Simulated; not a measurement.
# Ga16Hf8Sn, r2SCAN: a self-consistent calculation at fixed positions

Program: an electronic-structure code (development build), plane waves with its own PAW datasets. The cell is a crystal's, with a point defect. It was generated, and needn't be a real material.

## Input

Lengths are in Å, energies in eV and positions fractional. Keys for the starting density, mixing and convergence are left out.

```yaml
crystal:
  lattice:
    - [-0.008202, 8.421083, -0.014311]
    - [4.213478, -0.004101, -0.002536]
    - [2.112663, 2.125722, -13.263232]
  atoms:
    - { symbol: Ga, position: [0.09786, 0.259504, 0.479317] }
    - { symbol: Ga, position: [0.617688, 0.267363, 0.506515] }
    - { symbol: Ga, position: [0.02494, 0.495105, 0.999282] }
    - { symbol: Ga, position: [0.503115, 0.45142, 0.013204] }
    - { symbol: Ga, position: [0.247235, 0.011835, 0.003069] }
    - { symbol: Ga, position: [0.740708, 0.989134, 0.996334] }
    - { symbol: Ga, position: [0.373388, 0.792996, 0.500028] }
    - { symbol: Ga, position: [0.852481, 0.730411, 0.509555] }
    - { symbol: Ga, position: [0.174988, 0.395372, 0.161239] }
    - { symbol: Ga, position: [0.665859, 0.396839, 0.187014] }
    - { symbol: Ga, position: [0.082185, 0.707673, 0.675885] }
    - { symbol: Ga, position: [0.562046, 0.709314, 0.663467] }
    - { symbol: Ga, position: [0.170865, 0.829326, 0.32888] }
    - { symbol: Ga, position: [0.670945, 0.82226, 0.325394] }
    - { symbol: Ga, position: [0.27566, 0.57154, 0.833759] }
    - { symbol: Ga, position: [0.820625, 0.531372, 0.840795] }
    - { symbol: Hf, position: [0.051178, 0.064152, 0.840336] }
    - { symbol: Hf, position: [0.540404, 0.124389, 0.860972] }
    - { symbol: Hf, position: [0.421243, 0.403422, 0.346489] }
    - { symbol: Hf, position: [0.912378, 0.404151, 0.361467] }
    - { symbol: Hf, position: [0.354801, 0.158353, 0.648084] }
    - { symbol: Hf, position: [0.835968, 0.114577, 0.64996] }
    - { symbol: Hf, position: [0.492971, 0.930918, 0.14883] }
    - { symbol: Hf, position: [0.987246, 0.883722, 0.171338] }
    - { symbol: Sn, position: [0.10098, 0.72985, 0.476926] }
kpoints:
  mp_grid: { grid: [2, 4, 2], shift: [0.0, 0.0, 0.5] }
magnetization:
  spin_polarized: false
scf:
  occupations: { method: fermi_dirac }
  lower_state_search: "off"
hamiltonian:
  pseudopotentials: { kind: paw }
  xc: r2scan
basis:
  ecutwfc: 500
```

## Result

- Free energy: -192537.6658 eV per cell, -7701.5066 eV per atom (its zero depends on the PAW datasets)
- Energy extrapolated to zero smearing: -192537.4830 eV per cell
- Valence electrons: 430
- k-points at the start of the run: 8
- Spin: not polarised

Electrons near each atom are the smooth valence density's integral over a sphere (radii in Å: Ga 1.40, Hf 1.40, Sn 1.40). The spheres may overlap, only waves up to 11 Å⁻¹ are summed, and the values aren't ionic charges.

| Atom | Electrons |
|---|---|
| Ga 1 | 13.43 |
| Ga 2 | 12.12 |
| Ga 3 | 12.00 |
| Ga 4 | 12.15 |
| Ga 5 | 12.06 |
| Ga 6 | 12.06 |
| Ga 7 | 12.31 |
| Ga 8 | 12.85 |
| Ga 9 | 12.20 |
| Ga 10 | 12.18 |
| Ga 11 | 12.15 |
| Ga 12 | 12.07 |
| Ga 13 | 12.93 |
| Ga 14 | 12.12 |
| Ga 15 | 12.03 |
| Ga 16 | 11.99 |
| Hf 17 | 23.87 |
| Hf 18 | 23.81 |
| Hf 19 | 23.90 |
| Hf 20 | 24.16 |
| Hf 21 | 23.94 |
| Hf 22 | 23.85 |
| Hf 23 | 23.99 |
| Hf 24 | 23.93 |
| Sn 25 | 14.02 |

Long-wave Fourier components of the smooth valence density, as its integral over the cell times exp(-iG·r), in electrons:

| h k l | d, Å | Re | Im |
|---|---|---|---|
| 0 0 1 | 13.258 | -16.4 | -5.64 |
| 1 0 0 | 8.312 | 7.81 | -7.67 |
| 1 0 1 | 7.613 | -11.0 | 1.32 |
| 0 0 2 | 6.629 | -4.77 | 6.58 |
| 1 0 -1 | 6.584 | -13.0 | -1.61 |
| 1 0 2 | 5.642 | 4.30 | 10.2 |
| 1 0 -2 | 4.820 | -2.69 | -17.1 |
| 0 0 3 | 4.419 | -9.91 | 4.23 |
| 1 0 3 | 4.190 | -32.4 | -7.47 |
| 0 1 1 | 4.162 | 49.7 | 29.0 |
| 2 0 1 | 4.161 | 9.27 | -56.6 |
| 0 1 0 | 4.160 | 26.9 | -15.2 |
| 2 0 0 | 4.156 | 58.7 | 1.33 |
| 2 0 2 | 3.806 | -1.55 | -1.31 |

This state isn't known to be the ground state.
